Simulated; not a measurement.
# Se4CrKGe2Hf2, PBEsol: a self-consistent calculation at fixed positions

Program: an electronic-structure code (development build), plane waves with its own PAW datasets. The cell is a stack of two films. It was generated, and needn't be a real material.

## Input

Lengths are in Å, energies in eV and positions fractional. Keys for the starting density, mixing and convergence are left out.

```yaml
crystal:
  lattice:
    - [3.832245, -0.011874, 0.065378]
    - [-0.98335, 3.582463, -0.081196]
    - [0.290886, -0.308419, 17.55735]
  atoms:
    - { symbol: Se, position: [0.769266, 0.22075, 0.122615] }
    - { symbol: Se, position: [0.447819, 0.629351, 0.38783] }
    - { symbol: Cr, position: [0.521196, 0.633715, 0.047335] }
    - { symbol: K, position: [0.169986, 0.035033, 0.251644] }
    - { symbol: Se, position: [0.18956, 0.601302, 0.708642] }
    - { symbol: Se, position: [0.594862, 0.066492, 0.597702] }
    - { symbol: Ge, position: [0.201744, 0.090448, 0.891741] }
    - { symbol: Ge, position: [0.684348, 0.649478, 0.89414] }
    - { symbol: Hf, position: [0.070365, 0.588098, 0.526739] }
    - { symbol: Hf, position: [0.70981, 0.072265, 0.752492] }
kpoints:
  mp_grid: { grid: [5, 5, 1], shift: [0.0, 0.5, 0.5] }
magnetization:
  spin_polarized: false
scf:
  occupations: { method: fermi_dirac }
  lower_state_search: "off"
hamiltonian:
  pseudopotentials: { kind: paw }
  xc: pbesol
basis:
  ecutwfc: 420
```

## Result

- Free energy: -66266.1014 eV per cell, -6626.6101 eV per atom (its zero depends on the PAW datasets)
- Energy extrapolated to zero smearing: -66265.9369 eV per cell
- Valence electrons: 167
- k-points at the start of the run: 13
- Spin: not polarised

Electrons near each atom are the smooth valence density's integral over a sphere (radii in Å: Se 1.40, Cr 1.40, K 1.40, Ge 1.40, Hf 1.40). The spheres may overlap, only waves up to 11 Å⁻¹ are summed, and the values aren't ionic charges.

| Atom | Electrons |
|---|---|
| Se 1 | 15.02 |
| Se 2 | 14.86 |
| Cr 3 | 12.94 |
| K 4 | 7.88 |
| Se 5 | 15.41 |
| Se 6 | 15.23 |
| Ge 7 | 13.07 |
| Ge 8 | 13.16 |
| Hf 9 | 23.76 |
| Hf 10 | 24.11 |

Long-wave Fourier components of the smooth valence density, as its integral over the cell times exp(-iG·r), in electrons:

| h k l | d, Å | Re | Im |
|---|---|---|---|
| 0 0 1 | 17.541 | -7.80 | 37.4 |
| 0 0 2 | 8.771 | 2.17 | -10.6 |
| 0 0 3 | 5.847 | -12.2 | -11.0 |
| 0 0 4 | 4.385 | -1.97 | -8.69 |
| 1 0 0 | 3.692 | -11.7 | 10.1 |
| 1 0 1 | 3.629 | -20.0 | 21.3 |
| 1 0 -1 | 3.596 | -2.26 | 15.9 |
| 0 1 0 | 3.578 | -2.27 | 10.1 |
| 0 1 -1 | 3.530 | 13.7 | -26.6 |
| 0 0 5 | 3.508 | -28.4 | 29.1 |
| 0 1 1 | 3.482 | 12.2 | 0.07 |
| 1 0 2 | 3.431 | 14.9 | -14.6 |
| 1 0 -2 | 3.375 | -13.8 | -1.43 |
| 0 1 -2 | 3.355 | -15.7 | 22.2 |

This state isn't known to be the ground state.
